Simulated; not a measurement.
# Ga4Se6, PBE: a self-consistent calculation at fixed positions

Program: an electronic-structure code (development build), plane waves with its own PAW datasets. The cell is a known structure type with other elements put in, at an estimated volume. It was generated, and needn't be a real material.

## Input

Lengths are in Å, energies in eV and positions fractional. Keys for the starting density, mixing and convergence are left out.

```yaml
crystal:
  lattice:
    - [0.0, 6.686418, 0.0]
    - [5.806571, -3.343209, 0.0]
    - [3.799517, 0.0, -6.281176]
  atoms:
    - { symbol: Ga, position: [0.44447, 0.08426, 0.87488] }
    - { symbol: Ga, position: [0.63979, 0.08426, 0.37488] }
    - { symbol: Ga, position: [0.13232, 0.40052, 0.88441] }
    - { symbol: Ga, position: [0.2682, 0.40052, 0.38441] }
    - { symbol: Se, position: [0.0811, 0.99, 0.0162] }
    - { symbol: Se, position: [0.9089, 0.99, 0.5162] }
    - { symbol: Se, position: [0.2453, 0.6756, 0.5001] }
    - { symbol: Se, position: [0.4303, 0.6756, 0.0001] }
    - { symbol: Se, position: [0.7581, 0.3482, 0.9916] }
    - { symbol: Se, position: [0.5901, 0.3482, 0.4916] }
kpoints:
  mp_grid: { grid: [3, 4, 3], shift: [0.0, 0.0, 0.5] }
magnetization:
  spin_polarized: false
scf:
  occupations: { method: fermi_dirac }
  lower_state_search: "off"
hamiltonian:
  pseudopotentials: { kind: paw }
  xc: pbe
basis:
  ecutwfc: 420
```

## Result

- Free energy: -47952.0273 eV per cell, -4795.2027 eV per atom (its zero depends on the PAW datasets)
- Energy extrapolated to zero smearing: -47952.0272 eV per cell
- Valence electrons: 148
- k-points at the start of the run: 19
- Spin: not polarised

Electrons near each atom are the smooth valence density's integral over a sphere (radii in Å: Ga 1.40, Se 1.40). The spheres may overlap, only waves up to 11 Å⁻¹ are summed, and the values aren't ionic charges.

| Atom | Electrons |
|---|---|
| Ga 1 | 12.25 |
| Ga 2 | 12.25 |
| Ga 3 | 12.25 |
| Ga 4 | 12.25 |
| Se 5 | 15.12 |
| Se 6 | 15.12 |
| Se 7 | 15.12 |
| Se 8 | 15.12 |
| Se 9 | 15.12 |
| Se 10 | 15.12 |

Long-wave Fourier components of the smooth valence density, as its integral over the cell times exp(-iG·r), in electrons:

| h k l | d, Å | Re | Im |
|---|---|---|---|
| 1 0 0 | 5.547 | -10.7 | -12.5 |
| 1 -1 0 | 5.547 | -10.7 | 12.5 |
| 0 1 0 | 4.968 | 0.52 | -20.2 |
| 1 0 1 | 4.923 | 8.98 | -2.44 |
| 1 -1 -1 | 4.923 | -8.98 | -2.44 |
| 1 0 -1 | 3.666 | -0.93 | -9.37 |
| 1 -1 1 | 3.666 | 0.93 | -9.37 |
| 0 1 2 | 3.638 | 20.7 | -3.09 |
| 1 1 1 | 3.350 | -1.61 | -55.4 |
| 1 -2 -1 | 3.350 | 1.61 | -55.4 |
| 2 -1 0 | 3.343 | 50.7 | 0.00 |
| 1 0 2 | 3.151 | 10.9 | -14.3 |
| 1 -1 -2 | 3.151 | 10.9 | 14.3 |
| 0 0 2 | 3.141 | 69.0 | 34.8 |

This state isn't known to be the ground state.
